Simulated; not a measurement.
# VSe6InP2, PBE: a self-consistent calculation at fixed positions

Program: an electronic-structure code (development build), plane waves with its own PAW datasets. The cell is a known structure type with other elements put in, at an estimated volume. It was generated, and needn't be a real material.

## Input

Lengths are in Å, energies in eV and positions fractional. Keys for the starting density, mixing and convergence are left out.

```yaml
crystal:
  lattice:
    - [6.379004, 0.0, 0.0]
    - [3.189502, -5.543985, 0.0]
    - [2.032781, 0.0, -6.724421]
  atoms:
    - { symbol: V, position: [0.327, 0.346, 0.0] }
    - { symbol: Se, position: [0.3872, 0.6594, 0.7402] }
    - { symbol: Se, position: [0.9534, 0.6594, 0.2598] }
    - { symbol: In, position: [0.668, 0.664, 0.0] }
    - { symbol: Se, position: [0.7231, 0.0476, 0.7484] }
    - { symbol: Se, position: [0.2293, 0.0476, 0.2516] }
    - { symbol: P, position: [0.0511, 0.0, 0.8354] }
    - { symbol: P, position: [0.9489, 0.0, 0.1646] }
    - { symbol: Se, position: [0.5641, 0.3214, 0.2547] }
    - { symbol: Se, position: [0.1145, 0.3214, 0.7453] }
kpoints:
  mp_grid: { grid: [4, 3, 3], shift: [0.5, 0.0, 0.0] }
magnetization:
  spin_polarized: false
scf:
  occupations: { method: gaussian, width: 0.0733 }
  lower_state_search: "off"
hamiltonian:
  pseudopotentials: { kind: paw }
  xc: pbe
basis:
  ecutwfc: 420
```

## Result

- Free energy: -42837.9363 eV per cell, -4283.7936 eV per atom (its zero depends on the PAW datasets)
- Energy extrapolated to zero smearing: -42837.9202 eV per cell
- Valence electrons: 132
- k-points at the start of the run: 18
- Spin: not polarised

Electrons near each atom are the smooth valence density's integral over a sphere (radii in Å: V 1.40, Se 1.40, In 1.40, P 1.39). The spheres may overlap, only waves up to 11 Å⁻¹ are summed, and the values aren't ionic charges.

| Atom | Electrons |
|---|---|
| V 1 | 12.11 |
| Se 2 | 15.11 |
| Se 3 | 15.11 |
| In 4 | 11.35 |
| Se 5 | 15.08 |
| Se 6 | 15.08 |
| P 7 | 5.09 |
| P 8 | 5.09 |
| Se 9 | 15.06 |
| Se 10 | 15.06 |

Long-wave Fourier components of the smooth valence density, as its integral over the cell times exp(-iG·r), in electrons:

| h k l | d, Å | Re | Im |
|---|---|---|---|
| 0 0 1 | 6.724 | 24.2 | 0.00 |
| 0 1 0 | 5.544 | -5.16 | -9.89 |
| 1 0 0 | 5.349 | -3.85 | -9.39 |
| 1 1 0 | 5.349 | -3.85 | 9.38 |
| 1 0 1 | 4.824 | -5.04 | -4.79 |
| 1 1 1 | 4.824 | -5.04 | 4.79 |
| 0 1 1 | 4.278 | -6.82 | -0.77 |
| 0 1 -1 | 4.278 | -6.81 | -0.76 |
| 1 0 -1 | 3.749 | -7.99 | 3.76 |
| 1 1 -1 | 3.749 | -7.99 | -3.76 |
| 0 0 2 | 3.362 | -54.1 | 0.00 |
| 1 0 2 | 3.241 | -10.2 | 7.69 |
| 1 1 2 | 3.241 | -10.2 | -7.69 |
| 1 -1 0 | 3.162 | 18.5 | 0.57 |

This state isn't known to be the ground state.
